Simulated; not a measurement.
# O2Te2La2Cu2, PBEsol with spin-orbit coupling: a self-consistent calculation at fixed positions

Program: an electronic-structure code (development build), plane waves with its own PAW datasets. The cell is a known structure type with other elements put in, then strained and with its atoms displaced. It was generated, and needn't be a real material.

## Input

Lengths are in Å, energies in eV and positions fractional. Keys for the starting density, mixing and convergence are left out.

```yaml
crystal:
  lattice:
    - [4.459352, -0.053527, -0.02824]
    - [-0.053527, 4.25896, 0.0055]
    - [-0.060189, 0.011722, 9.359606]
  atoms:
    - { symbol: O, position: [0.251729, 0.717974, 0.997028] }
    - { symbol: O, position: [0.738654, 0.287216, 0.990011] }
    - { symbol: Te, position: [0.296737, 0.274671, 0.628263] }
    - { symbol: Te, position: [0.753626, 0.709694, 0.370963] }
    - { symbol: La, position: [0.251322, 0.244856, 0.15592] }
    - { symbol: La, position: [0.717178, 0.725997, 0.874462] }
    - { symbol: Cu, position: [0.273311, 0.777528, 0.494552] }
    - { symbol: Cu, position: [0.769079, 0.287314, 0.517215] }
kpoints:
  mp_grid: { grid: [4, 4, 2], shift: [0.0, 0.0, 0.0] }
magnetization:
  noncollinear: true
  spin_orbit: true
scf:
  occupations: { method: fermi_dirac }
hamiltonian:
  pseudopotentials: { kind: paw_fr }
  xc: pbesol
basis:
  ecutwfc: 420
```

## Result

- Free energy: -40448.5109 eV per cell, -5056.0639 eV per atom (its zero depends on the PAW datasets)
- Energy extrapolated to zero smearing: -40448.5036 eV per cell
- Valence electrons: 104
- k-points at the start of the run: 20
- Spin: spinor wavefunctions, with every site's spin moment under 0.01 μB

Electrons near each atom are the smooth valence density's integral over a sphere (radii in Å: O 0.95, Te 1.40, La 1.40, Cu 1.40). The spheres may overlap, only waves up to 11 Å⁻¹ are summed, and the values aren't ionic charges.

| Atom | Electrons |
|---|---|
| O 1 | 5.57 |
| O 2 | 5.61 |
| Te 3 | 14.41 |
| Te 4 | 14.39 |
| La 5 | 8.04 |
| La 6 | 8.24 |
| Cu 7 | 18.83 |
| Cu 8 | 18.97 |

Long-wave Fourier components of the smooth valence density, as the integral over the cell of the density times exp(-iG·r), in electrons:

| h k l | d, Å | Re | Im |
|---|---|---|---|
| 0 0 1 | 9.359 | -33.4 | 0.65 |
| 0 0 2 | 4.679 | 40.4 | -1.00 |
| 1 0 0 | 4.458 | -5.60 | 0.47 |
| 0 1 0 | 4.258 | -8.96 | -0.01 |
| 1 0 -1 | 4.045 | -3.73 | 3.75 |
| 1 0 1 | 4.005 | 6.28 | -2.69 |
| 0 1 1 | 3.879 | 11.3 | 0.26 |
| 0 1 -1 | 3.872 | -8.57 | 1.33 |
| 1 0 -2 | 3.248 | 23.8 | -0.40 |
| 1 0 2 | 3.208 | -24.9 | 2.86 |
| 0 1 2 | 3.153 | -33.9 | 1.12 |
| 0 1 -2 | 3.146 | 28.4 | 3.02 |
| 0 0 3 | 3.120 | -12.1 | 6.64 |
| 1 -1 0 | 3.118 | -11.0 | -6.49 |

This state isn't known to be the ground state.
